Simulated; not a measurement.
# TbAl2B2, PBE: a self-consistent calculation at fixed positions

Program: an electronic-structure code (development build), plane waves with its own PAW datasets. The cell is a known structure type with other elements put in, then strained and with its atoms displaced. It was generated, and needn't be a real material.

## Input

Lengths are in Å, energies in eV and positions fractional. Keys for the starting density, mixing and convergence are left out.

```yaml
crystal:
  lattice:
    - [1.966531, 3.385996, 0.01873]
    - [-1.985161, 3.396752, -0.034873]
    - [0.084504, -0.014692, 6.328049]
  atoms:
    - { symbol: Tb, position: [0.998753, 0.984547, 0.971083] }
    - { symbol: Al, position: [0.315937, 0.273262, 0.656029] }
    - { symbol: Al, position: [0.689859, 0.650398, 0.360896] }
    - { symbol: B, position: [0.309498, 0.35329, 0.260624] }
    - { symbol: B, position: [0.605953, 0.732266, 0.7349] }
kpoints:
  mp_grid: { grid: [5, 5, 3], shift: [0.5, 0.0, 0.5] }
magnetization:
  spin_polarized: false
scf:
  occupations: { method: fermi_dirac }
  lower_state_search: "off"
hamiltonian:
  pseudopotentials: { kind: paw }
  xc: pbe
basis:
  ecutwfc: 420
```

## Result

- Free energy: -11325.0557 eV per cell, -2265.0111 eV per atom (its zero depends on the PAW datasets)
- Energy extrapolated to zero smearing: -11324.6555 eV per cell
- Valence electrons: 31
- k-points at the start of the run: 38
- Spin: not polarised

Electrons near each atom are the smooth valence density's integral over a sphere (radii in Å: Tb 1.40, Al 1.40, B 1.15). The spheres may overlap, only waves up to 11 Å⁻¹ are summed, and the values aren't ionic charges.

| Atom | Electrons |
|---|---|
| Tb 1 | 16.88 |
| Al 2 | 2.34 |
| Al 3 | 2.12 |
| B 4 | 2.54 |
| B 5 | 2.77 |

Long-wave Fourier components of the smooth valence density, as its integral over the cell times exp(-iG·r), in electrons:

| h k l | d, Å | Re | Im |
|---|---|---|---|
| 0 0 1 | 6.326 | 13.4 | 3.14 |
| 0 1 0 | 3.422 | 10.9 | 1.50 |
| 1 0 0 | 3.406 | 10.1 | -0.44 |
| 1 1 0 | 3.391 | 9.71 | 1.06 |
| 0 0 2 | 3.163 | 7.86 | 4.30 |
| 0 1 -1 | 3.042 | 13.9 | -2.01 |
| 1 0 1 | 3.025 | 10.4 | 1.46 |
| 1 1 -1 | 2.995 | 10.2 | -0.54 |
| 1 1 1 | 2.983 | 13.5 | 3.21 |
| 0 1 1 | 2.978 | 9.51 | 4.02 |
| 1 0 -1 | 2.973 | 13.1 | -1.34 |
| 0 1 -2 | 2.353 | 9.40 | -2.56 |
| 1 0 2 | 2.342 | 9.72 | 3.74 |
| 1 1 -2 | 2.318 | 9.90 | -2.36 |

This state isn't known to be the ground state.
